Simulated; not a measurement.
# O2N4H8C2, BLYP: a self-consistent calculation at fixed positions

Program: an electronic-structure code (development build), plane waves with its own PAW datasets. The cell matches entry 1566516 of the Crystallography Open Database, at 0.979 times its volume per atom.

## Input

Lengths are in Å, energies in eV and positions fractional. Keys for the starting density, mixing and convergence are left out.

```yaml
crystal:
  lattice:
    - [5.5389035, 0.0, 0.0]
    - [0.0, 5.5389035, 0.0]
    - [0.0, 0.0, 4.65315558]
  atoms:
    - { symbol: O, position: [0.0, 0.5, 0.59624] }
    - { symbol: O, position: [0.5, 0.0, 0.40376] }
    - { symbol: "N", position: [0.14478, 0.64478, 0.17851] }
    - { symbol: "N", position: [0.64478, 0.85522, 0.82149] }
    - { symbol: "N", position: [0.85522, 0.35522, 0.17851] }
    - { symbol: "N", position: [0.35522, 0.14478, 0.82149] }
    - { symbol: H, position: [0.2546, 0.7546, 0.2852] }
    - { symbol: H, position: [0.7546, 0.7454, 0.7148] }
    - { symbol: H, position: [0.7454, 0.2454, 0.2852] }
    - { symbol: H, position: [0.2454, 0.2546, 0.7148] }
    - { symbol: H, position: [0.1426, 0.6426, 0.9653] }
    - { symbol: H, position: [0.6426, 0.8574, 0.0347] }
    - { symbol: H, position: [0.8574, 0.3574, 0.9653] }
    - { symbol: H, position: [0.3574, 0.1426, 0.0347] }
    - { symbol: C, position: [0.0, 0.5, 0.32826] }
    - { symbol: C, position: [0.5, 0.0, 0.67174] }
kpoints:
  mp_grid: { grid: [3, 3, 4], shift: [0.5, 0.5, 0.0] }
magnetization:
  spin_polarized: false
scf:
  occupations: { method: fermi_dirac, width: 0.0131 }
  lower_state_search: "off"
hamiltonian:
  pseudopotentials: { kind: paw }
  xc: blyp
basis:
  ecutwfc: 420
```

## Result

- Free energy: -3313.4613 eV per cell, -207.0913 eV per atom (its zero depends on the PAW datasets)
- Energy extrapolated to zero smearing: -3313.4613 eV per cell
- Valence electrons: 48
- k-points at the start of the run: 9
- Spin: not polarised

Electrons near each atom are the smooth valence density's integral over a sphere (radii in Å: O 0.95, N 1.02, H 0.66, C 1.06). The spheres may overlap, only waves up to 11 Å⁻¹ are summed, and the values aren't ionic charges.

| Atom | Electrons |
|---|---|
| O 1 | 6.00 |
| O 2 | 6.00 |
| N 3 | 5.71 |
| N 4 | 5.71 |
| N 5 | 5.71 |
| N 6 | 5.71 |
| H 7 | 0.99 |
| H 8 | 0.99 |
| H 9 | 0.99 |
| H 10 | 0.99 |
| H 11 | 1.00 |
| H 12 | 1.00 |
| H 13 | 1.00 |
| H 14 | 1.00 |
| C 15 | 5.73 |
| C 16 | 5.73 |

Long-wave Fourier components of the smooth valence density, as its integral over the cell times exp(-iG·r), in electrons:

| h k l | d, Å | Re | Im |
|---|---|---|---|
| 0 0 1 | 4.653 | -1.83 | 0.00 |
| 1 1 0 | 3.917 | -22.5 | 0.00 |
| 1 -1 0 | 3.917 | -22.5 | 0.00 |
| 0 1 1 | 3.563 | 0.00 | 6.87 |
| 0 1 -1 | 3.563 | 0.00 | -6.87 |
| 1 0 1 | 3.563 | 0.00 | -6.87 |
| 1 0 -1 | 3.563 | 0.00 | 6.87 |
| 1 1 1 | 2.996 | 6.31 | -9.69 |
| 1 1 -1 | 2.996 | 6.31 | 9.69 |
| 1 -1 1 | 2.996 | 6.31 | 9.69 |
| 1 -1 -1 | 2.996 | 6.31 | -9.69 |
| 0 2 0 | 2.769 | 6.65 | 0.00 |
| 2 0 0 | 2.769 | 6.65 | 0.00 |
| 1 2 0 | 2.477 | -10.3 | 0.00 |

This state isn't known to be the ground state.
